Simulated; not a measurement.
# Ba2SbYO6, PBEsol: a self-consistent calculation at fixed positions

Program: an electronic-structure code (development build), plane waves with its own PAW datasets. The cell is a known structure type with other elements put in, at an estimated volume. It was generated, and needn't be a real material.

## Input

Lengths are in Å, energies in eV and positions fractional. Keys for the starting density, mixing and convergence are left out.

```yaml
crystal:
  lattice:
    - [0.0, 4.229686, 4.229686]
    - [4.229686, 0.0, 4.229686]
    - [4.229686, 4.229686, 0.0]
  atoms:
    - { symbol: Ba, position: [0.25, 0.25, 0.25] }
    - { symbol: Ba, position: [0.75, 0.75, 0.75] }
    - { symbol: Sb, position: [0.0, 0.0, 0.0] }
    - { symbol: "Y", position: [0.5, 0.5, 0.5] }
    - { symbol: O, position: [0.754, 0.246, 0.246] }
    - { symbol: O, position: [0.246, 0.754, 0.246] }
    - { symbol: O, position: [0.246, 0.754, 0.754] }
    - { symbol: O, position: [0.754, 0.246, 0.754] }
    - { symbol: O, position: [0.246, 0.246, 0.754] }
    - { symbol: O, position: [0.754, 0.754, 0.246] }
kpoints:
  mp_grid: { grid: [4, 4, 4], shift: [0.0, 0.0, 0.0] }
magnetization:
  spin_polarized: false
scf:
  occupations: { method: fermi_dirac, width: 0.067 }
  lower_state_search: "off"
hamiltonian:
  pseudopotentials: { kind: paw }
  xc: pbesol
total_charge: 1
basis:
  ecutwfc: 420
```

## Result

- Free energy: -25314.1886 eV per cell, -2531.4189 eV per atom (its zero depends on the PAW datasets)
- Energy extrapolated to zero smearing: -25314.1403 eV per cell
- Valence electrons: 81
- k-points at the start of the run: 8
- Spin: not polarised

Electrons near each atom are the smooth valence density's integral over a sphere (radii in Å: Ba 1.40, Sb 1.40, Y 1.40, O 0.95). The spheres may overlap, only waves up to 11 Å⁻¹ are summed, and the values aren't ionic charges.

| Atom | Electrons |
|---|---|
| Ba 1 | 7.31 |
| Ba 2 | 7.31 |
| Sb 3 | 13.41 |
| Y 4 | 9.39 |
| O 5 | 5.61 |
| O 6 | 5.61 |
| O 7 | 5.61 |
| O 8 | 5.61 |
| O 9 | 5.61 |
| O 10 | 5.61 |

Long-wave Fourier components of the smooth valence density, as its integral over the cell times exp(-iG·r), in electrons:

| h k l | d, Å | Re | Im |
|---|---|---|---|
| 0 0 1 | 4.884 | 4.54 | 0.00 |
| 0 1 0 | 4.884 | 4.54 | 0.00 |
| 1 0 0 | 4.884 | 4.54 | 0.00 |
| 1 1 1 | 4.884 | 4.54 | 0.00 |
| 0 1 1 | 4.230 | 17.5 | 0.00 |
| 1 0 1 | 4.230 | 17.5 | 0.00 |
| 1 1 0 | 4.230 | 17.5 | 0.00 |
| 0 1 -1 | 2.991 | 11.8 | 0.00 |
| 1 0 -1 | 2.991 | 11.8 | 0.00 |
| 1 1 2 | 2.991 | 11.8 | 0.00 |
| 1 2 1 | 2.991 | 11.8 | 0.00 |
| 1 -1 0 | 2.991 | 11.8 | 0.00 |
| 2 1 1 | 2.991 | 11.8 | 0.00 |
| 0 1 2 | 2.551 | 3.07 | 0.00 |

This state isn't known to be the ground state.
